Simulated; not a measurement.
# GeCu2S4Cd, r2SCAN: a self-consistent calculation at fixed positions

Program: an electronic-structure code (development build), plane waves with its own PAW datasets. The cell is a known structure type with other elements put in, at an estimated volume. It was generated, and needn't be a real material.

## Input

Lengths are in Å, energies in eV and positions fractional. Keys for the starting density, mixing and convergence are left out.

```yaml
crystal:
  lattice:
    - [0.0, 5.607932, 0.0]
    - [5.607932, 0.0, 0.0]
    - [2.803966, 2.803966, -5.391788]
  atoms:
    - { symbol: Ge, position: [0.5, 0.5, 0.0] }
    - { symbol: Cu, position: [0.25, 0.75, 0.5] }
    - { symbol: Cu, position: [0.75, 0.25, 0.5] }
    - { symbol: S, position: [0.4042, 0.4042, 0.7326] }
    - { symbol: S, position: [0.5958, 0.1368, 0.2674] }
    - { symbol: S, position: [0.8632, 0.8632, 0.7326] }
    - { symbol: S, position: [0.1368, 0.5958, 0.2674] }
    - { symbol: Cd, position: [0.0, 0.0, 0.0] }
kpoints:
  mp_grid: { grid: [4, 4, 4], shift: [0.0, 0.0, 0.5] }
magnetization:
  spin_polarized: false
scf:
  occupations: { method: fermi_dirac }
  lower_state_search: "off"
hamiltonian:
  pseudopotentials: { kind: paw }
  xc: r2scan
basis:
  ecutwfc: 500
```

## Result

- Free energy: -29460.8085 eV per cell, -3682.6011 eV per atom (its zero depends on the PAW datasets)
- Energy extrapolated to zero smearing: -29460.8072 eV per cell
- Valence electrons: 96
- k-points at the start of the run: 11
- Spin: not polarised

Electrons near each atom are the smooth valence density's integral over a sphere (radii in Å: Ge 1.40, Cu 1.40, S 1.32, Cd 1.40). The spheres may overlap, only waves up to 11 Å⁻¹ are summed, and the values aren't ionic charges.

| Atom | Electrons |
|---|---|
| Ge 1 | 12.98 |
| Cu 2 | 18.57 |
| Cu 3 | 18.57 |
| S 4 | 5.39 |
| S 5 | 5.39 |
| S 6 | 5.39 |
| S 7 | 5.39 |
| Cd 8 | 18.64 |

Long-wave Fourier components of the smooth valence density, as the integral over the cell of the density times exp(-iG·r), in electrons:

| h k l | d, Å | Re | Im |
|---|---|---|---|
| 0 0 1 | 5.392 | -7.27 | 0.00 |
| 0 1 0 | 4.975 | 3.61 | 0.00 |
| 0 1 1 | 4.975 | 3.61 | 0.00 |
| 1 0 0 | 4.975 | 3.61 | 0.00 |
| 1 0 1 | 4.975 | 3.61 | 0.00 |
| 1 1 1 | 3.965 | -5.64 | 0.00 |
| 1 -1 0 | 3.965 | -5.64 | 0.00 |
| 1 1 0 | 3.195 | 53.8 | 11.4 |
| 1 1 2 | 3.195 | 53.8 | -11.4 |
| 1 -1 1 | 3.195 | 53.8 | 11.4 |
| 1 -1 -1 | 3.195 | 53.8 | -11.4 |
| 0 1 2 | 3.026 | 5.12 | 0.00 |
| 0 1 -1 | 3.026 | 5.12 | 0.00 |
| 1 0 2 | 3.026 | 5.12 | 0.00 |

This state isn't known to be the ground state.
